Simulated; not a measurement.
# K4O6Pb4, PBE: a self-consistent calculation at fixed positions

Program: an electronic-structure code (development build), plane waves with its own PAW datasets. The cell is a slab in vacuum. It was generated, and needn't be a real material.

## Input

Lengths are in Å, energies in eV and positions fractional. Keys for the starting density, mixing and convergence are left out.

```yaml
crystal:
  lattice:
    - [7.305415, 0.0, 0.0]
    - [-2.427872, -6.888672, 0.0]
    - [0.0, 0.0, 21.67358419]
  atoms:
    - { symbol: K, position: [0.173374, 0.844936, 0.47495719] }
    - { symbol: K, position: [0.982747, 0.085978, 0.58946883] }
    - { symbol: K, position: [0.720386, 0.289068, 0.47456486] }
    - { symbol: K, position: [0.366774, 0.553553, 0.60833976] }
    - { symbol: O, position: [0.572684, 0.932685, 0.55229186] }
    - { symbol: O, position: [0.043944, 0.471649, 0.52074915] }
    - { symbol: O, position: [0.160021, 0.861197, 0.60862465] }
    - { symbol: O, position: [0.92484, 0.05033, 0.4547416] }
    - { symbol: O, position: [0.36227, 0.256104, 0.53520026] }
    - { symbol: O, position: [0.522859, 0.908504, 0.39118896] }
    - { symbol: Pb, position: [0.468448, 0.111057, 0.60326958] }
    - { symbol: Pb, position: [0.189659, 0.306667, 0.46269321] }
    - { symbol: Pb, position: [0.667966, 0.834208, 0.47305415] }
    - { symbol: Pb, position: [0.908852, 0.605626, 0.60881105] }
kpoints:
  mp_grid: { grid: [3, 3, 1], shift: [0.5, 0.5, 0.0] }
magnetization:
  spin_polarized: false
scf:
  occupations: { method: fermi_dirac }
hamiltonian:
  pseudopotentials: { kind: paw }
  xc: pbe
basis:
  ecutwfc: 420
efield:
  axis: 3
  dipole_correction: true
  amplitude: -0.029
```

## Result

- Free energy: -57178.8747 eV per cell, -4084.2053 eV per atom (its zero depends on the PAW datasets)
- Energy extrapolated to zero smearing: -57178.8043 eV per cell
- Valence electrons: 128
- k-points at the start of the run: 5
- Spin: not polarised

Electrons near each atom are the smooth valence density's integral over a sphere (radii in Å: K 1.40, O 0.95, Pb 1.40). The spheres may overlap, only waves up to 11 Å⁻¹ are summed, and the values aren't ionic charges.

| Atom | Electrons |
|---|---|
| K 1 | 7.85 |
| K 2 | 7.91 |
| K 3 | 7.89 |
| K 4 | 7.84 |
| O 5 | 5.70 |
| O 6 | 5.54 |
| O 7 | 5.58 |
| O 8 | 5.65 |
| O 9 | 5.67 |
| O 10 | 5.38 |
| Pb 11 | 12.19 |
| Pb 12 | 12.09 |
| Pb 13 | 12.23 |
| Pb 14 | 11.98 |

Long-wave Fourier components of the smooth valence density, as its integral over the cell times exp(-iG·r), in electrons:

| h k l | d, Å | Re | Im |
|---|---|---|---|
| 0 0 1 | 21.674 | -113 | 21.2 |
| 0 0 2 | 10.837 | 75.0 | -30.3 |
| 0 0 3 | 7.224 | -31.0 | 22.5 |
| 1 0 0 | 6.890 | 0.53 | -5.57 |
| 0 1 0 | 6.889 | 17.2 | -2.25 |
| 1 0 1 | 6.566 | 3.17 | 6.67 |
| 1 0 -1 | 6.566 | -5.81 | 2.24 |
| 0 1 1 | 6.565 | -16.5 | 0.40 |
| 0 1 -1 | 6.565 | -14.3 | 7.05 |
| 1 -1 0 | 5.962 | -4.57 | 5.21 |
| 1 0 2 | 5.814 | -3.90 | -3.98 |
| 1 0 -2 | 5.814 | 10.3 | 0.71 |
| 0 1 2 | 5.814 | 12.2 | -2.28 |
| 0 1 -2 | 5.814 | 9.01 | -12.0 |

This state isn't known to be the ground state.
